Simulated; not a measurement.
# Y2Ru4Ge4, PBE: a self-consistent calculation at fixed positions

Program: an electronic-structure code (development build), plane waves with its own PAW datasets. The cell is strained, with displaced atoms. It was generated, and needn't be a real material.

## Input

Lengths are in Å, energies in eV and positions fractional. Keys for the starting density, mixing and convergence are left out.

```yaml
crystal:
  lattice:
    - [-2.117381, 2.132997, 5.141103]
    - [4.280102, 0.038513, 0.002933]
    - [2.194406, 6.438811, -5.125124]
  atoms:
    - { symbol: "Y", position: [0.012537, 0.0038, 0.995764] }
    - { symbol: "Y", position: [0.496605, 0.013832, 0.503627] }
    - { symbol: Ru, position: [0.136117, 0.243483, 0.615137] }
    - { symbol: Ru, position: [0.628519, 0.246781, 0.113758] }
    - { symbol: Ru, position: [0.382515, 0.780031, 0.875632] }
    - { symbol: Ru, position: [0.873405, 0.757729, 0.37631] }
    - { symbol: Ge, position: [0.053561, 0.373954, 0.323397] }
    - { symbol: Ge, position: [0.560664, 0.375049, 0.824275] }
    - { symbol: Ge, position: [0.444197, 0.659571, 0.175008] }
    - { symbol: Ge, position: [0.938909, 0.606789, 0.677676] }
kpoints:
  mp_grid: { grid: [4, 5, 3], shift: [0.5, 0.5, 0.0] }
magnetization:
  spin_polarized: false
scf:
  occupations: { method: fermi_dirac }
  lower_state_search: "off"
hamiltonian:
  pseudopotentials: { kind: paw }
  xc: pbe
basis:
  ecutwfc: 420
```

## Result

- Free energy: -48397.6689 eV per cell, -4839.7669 eV per atom (its zero depends on the PAW datasets)
- Energy extrapolated to zero smearing: -48397.5765 eV per cell
- Valence electrons: 142
- k-points at the start of the run: 30
- Spin: not polarised

Electrons near each atom are the smooth valence density's integral over a sphere (radii in Å: Y 1.40, Ru 1.40, Ge 1.40). The spheres may overlap, only waves up to 11 Å⁻¹ are summed, and the values aren't ionic charges.

| Atom | Electrons |
|---|---|
| Y 1 | 8.71 |
| Y 2 | 8.71 |
| Ru 3 | 15.28 |
| Ru 4 | 15.31 |
| Ru 5 | 15.30 |
| Ru 6 | 15.25 |
| Ge 7 | 13.43 |
| Ge 8 | 13.49 |
| Ge 9 | 13.37 |
| Ge 10 | 13.29 |

Long-wave Fourier components of the smooth valence density, as its integral over the cell times exp(-iG·r), in electrons:

| h k l | d, Å | Re | Im |
|---|---|---|---|
| 0 0 1 | 7.900 | 0.30 | 0.68 |
| 1 0 0 | 5.361 | -1.00 | 0.17 |
| 1 0 -1 | 5.138 | -42.0 | 2.83 |
| 1 0 1 | 3.960 | -20.0 | -0.48 |
| 0 1 0 | 3.953 | -13.1 | -0.46 |
| 0 0 2 | 3.950 | -9.49 | 0.28 |
| 1 -1 -1 | 3.949 | -21.2 | -0.55 |
| 0 1 1 | 3.792 | 4.25 | 0.52 |
| 1 -1 0 | 3.739 | -3.45 | -1.42 |
| 1 0 -2 | 3.701 | 0.51 | -1.97 |
| 1 -1 -2 | 3.357 | 0.67 | -3.10 |
| 0 1 -1 | 3.324 | -0.20 | 2.10 |
| 0 1 2 | 3.056 | 10.2 | -2.21 |
| 1 -1 1 | 3.001 | 10.1 | -0.28 |

This state isn't known to be the ground state.
